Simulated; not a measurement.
# Cs2Br2F7, PBE: a self-consistent calculation at fixed positions

Program: an electronic-structure code (development build), plane waves with its own PAW datasets. The cell is a crystal's, with a point defect. It was generated, and needn't be a real material.

## Input

Lengths are in Å, energies in eV and positions fractional. Keys for the starting density, mixing and convergence are left out.

```yaml
crystal:
  lattice:
    - [0.103078, 6.448707, 0.02745]
    - [5.425133, 0.083621, -0.081403]
    - [2.854688, 3.241384, -6.033186]
  atoms:
    - { symbol: Cs, position: [0.213626, 0.21806, 0.566883] }
    - { symbol: Cs, position: [0.783576, 0.7805, 0.433816] }
    - { symbol: Br, position: [0.495708, 0.001424, 0.99956] }
    - { symbol: Br, position: [0.005328, 0.499654, 0.999196] }
    - { symbol: F, position: [0.343622, 0.834575, 0.316518] }
    - { symbol: F, position: [0.651723, 0.156016, 0.693305] }
    - { symbol: F, position: [0.310366, 0.611671, 0.780262] }
    - { symbol: F, position: [0.917029, 0.613183, 0.777643] }
    - { symbol: F, position: [0.695375, 0.388514, 0.22026] }
    - { symbol: F, position: [0.080051, 0.390066, 0.222598] }
    - { symbol: F, position: [0.225311, 0.005421, 0.998448] }
kpoints:
  mp_grid: { grid: [3, 4, 3], shift: [0.5, 0.0, 0.5] }
magnetization:
  spin_polarized: false
scf:
  occupations: { method: fermi_dirac }
  lower_state_search: "off"
hamiltonian:
  pseudopotentials: { kind: paw }
  xc: pbe
basis:
  ecutwfc: 420
```

## Result

- Free energy: -22562.2578 eV per cell, -2051.1143 eV per atom (its zero depends on the PAW datasets)
- Energy extrapolated to zero smearing: -22562.1953 eV per cell
- Valence electrons: 81
- k-points at the start of the run: 19
- Spin: not polarised

Electrons near each atom are the smooth valence density's integral over a sphere (radii in Å: Cs 1.40, Br 1.40, F 0.96). The spheres may overlap, only waves up to 11 Å⁻¹ are summed, and the values aren't ionic charges.

| Atom | Electrons |
|---|---|
| Cs 1 | 6.71 |
| Cs 2 | 6.71 |
| Br 3 | 6.99 |
| Br 4 | 7.25 |
| F 5 | 6.69 |
| F 6 | 6.71 |
| F 7 | 6.72 |
| F 8 | 6.72 |
| F 9 | 6.71 |
| F 10 | 6.74 |
| F 11 | 6.78 |

Long-wave Fourier components of the smooth valence density, as its integral over the cell times exp(-iG·r), in electrons:

| h k l | d, Å | Re | Im |
|---|---|---|---|
| 0 0 1 | 6.004 | 5.14 | 0.26 |
| 1 0 0 | 5.701 | 2.99 | -6.65 |
| 1 0 1 | 5.658 | 3.05 | -6.80 |
| 0 1 1 | 4.998 | -3.26 | -0.11 |
| 0 1 0 | 4.886 | -4.03 | 0.08 |
| 1 1 1 | 4.215 | -18.1 | -6.07 |
| 1 -1 0 | 4.086 | -17.9 | -5.80 |
| 1 1 2 | 3.479 | -10.1 | -5.62 |
| 1 -1 -1 | 3.424 | -9.62 | -6.01 |
| 1 1 0 | 3.422 | -9.23 | -5.73 |
| 1 0 -1 | 3.414 | 3.41 | -5.14 |
| 1 0 2 | 3.387 | 4.25 | -6.58 |
| 1 -1 1 | 3.334 | -8.35 | -5.40 |
| 0 1 2 | 3.268 | 1.61 | 0.13 |

This state isn't known to be the ground state.
